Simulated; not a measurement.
# H4Ba2Ga4, a composed functional: a self-consistent calculation at fixed positions

Program: an electronic-structure code (development build), plane waves with its own PAW datasets. The cell is a slab in vacuum. It was generated, and needn't be a real material.

## Input

Lengths are in Å, energies in eV and positions fractional. Keys for the starting density, mixing and convergence are left out.

```yaml
crystal:
  lattice:
    - [4.495694, 0.0, 0.0]
    - [0.13762, 4.799761, 0.0]
    - [0.0, 0.0, 16.725791]
  atoms:
    - { symbol: H, position: [0.611784, 0.104629, 0.115562] }
    - { symbol: H, position: [0.109538, 0.120608, 0.345201] }
    - { symbol: H, position: [0.10717, 0.886494, 0.19967] }
    - { symbol: H, position: [0.607584, 0.880414, 0.419464] }
    - { symbol: Ba, position: [0.090942, 0.982995, 0.048038] }
    - { symbol: Ba, position: [0.571178, 0.988918, 0.26265] }
    - { symbol: Ga, position: [0.6471, 0.420459, 0.110133] }
    - { symbol: Ga, position: [0.109686, 0.442842, 0.338914] }
    - { symbol: Ga, position: [0.084399, 0.525167, 0.203242] }
    - { symbol: Ga, position: [0.627566, 0.532557, 0.43603] }
kpoints:
  mp_grid: { grid: [4, 4, 1], shift: [0.5, 0.0, 0.0] }
magnetization:
  spin_polarized: false
scf:
  occupations: { method: fermi_dirac }
  lower_state_search: "off"
hamiltonian:
  pseudopotentials: { kind: paw }
  xc: { exchange: { slater: 0.88, rpw86: 0.12 }, correlation: pbe }
basis:
  ecutwfc: 420
```

## Result

- Free energy: -26318.8774 eV per cell, -2631.8877 eV per atom (its zero depends on the PAW datasets)
- Energy extrapolated to zero smearing: -26318.8006 eV per cell
- Valence electrons: 76
- k-points at the start of the run: 8
- Spin: not polarised

Electrons near each atom are the smooth valence density's integral over a sphere (radii in Å: H 0.66, Ba 1.40, Ga 1.40). The spheres may overlap, only waves up to 11 Å⁻¹ are summed, and the values aren't ionic charges.

| Atom | Electrons |
|---|---|
| H 1 | 0.69 |
| H 2 | 0.65 |
| H 3 | 0.63 |
| H 4 | 0.60 |
| Ba 5 | 7.36 |
| Ba 6 | 7.41 |
| Ga 7 | 12.21 |
| Ga 8 | 12.24 |
| Ga 9 | 12.22 |
| Ga 10 | 11.80 |

Long-wave Fourier components of the smooth valence density, as its integral over the cell times exp(-iG·r), in electrons:

| h k l | d, Å | Re | Im |
|---|---|---|---|
| 0 0 1 | 16.726 | 2.92 | -51.7 |
| 0 0 2 | 8.363 | -6.71 | -2.37 |
| 0 0 3 | 5.575 | -1.53 | -14.9 |
| 0 1 0 | 4.800 | -26.9 | -4.16 |
| 0 1 1 | 4.614 | 5.88 | 16.3 |
| 0 1 -1 | 4.614 | 12.9 | -23.0 |
| 1 0 0 | 4.494 | 3.22 | 3.47 |
| 1 0 1 | 4.340 | 3.57 | -6.87 |
| 1 0 -1 | 4.340 | 6.19 | 4.25 |
| 0 0 4 | 4.181 | -7.05 | 1.98 |
| 0 1 2 | 4.163 | 0.74 | -2.69 |
| 0 1 -2 | 4.163 | 4.98 | 4.38 |
| 1 0 2 | 3.958 | -5.98 | 10.6 |
| 1 0 -2 | 3.958 | -14.2 | 10.2 |

This state isn't known to be the ground state.
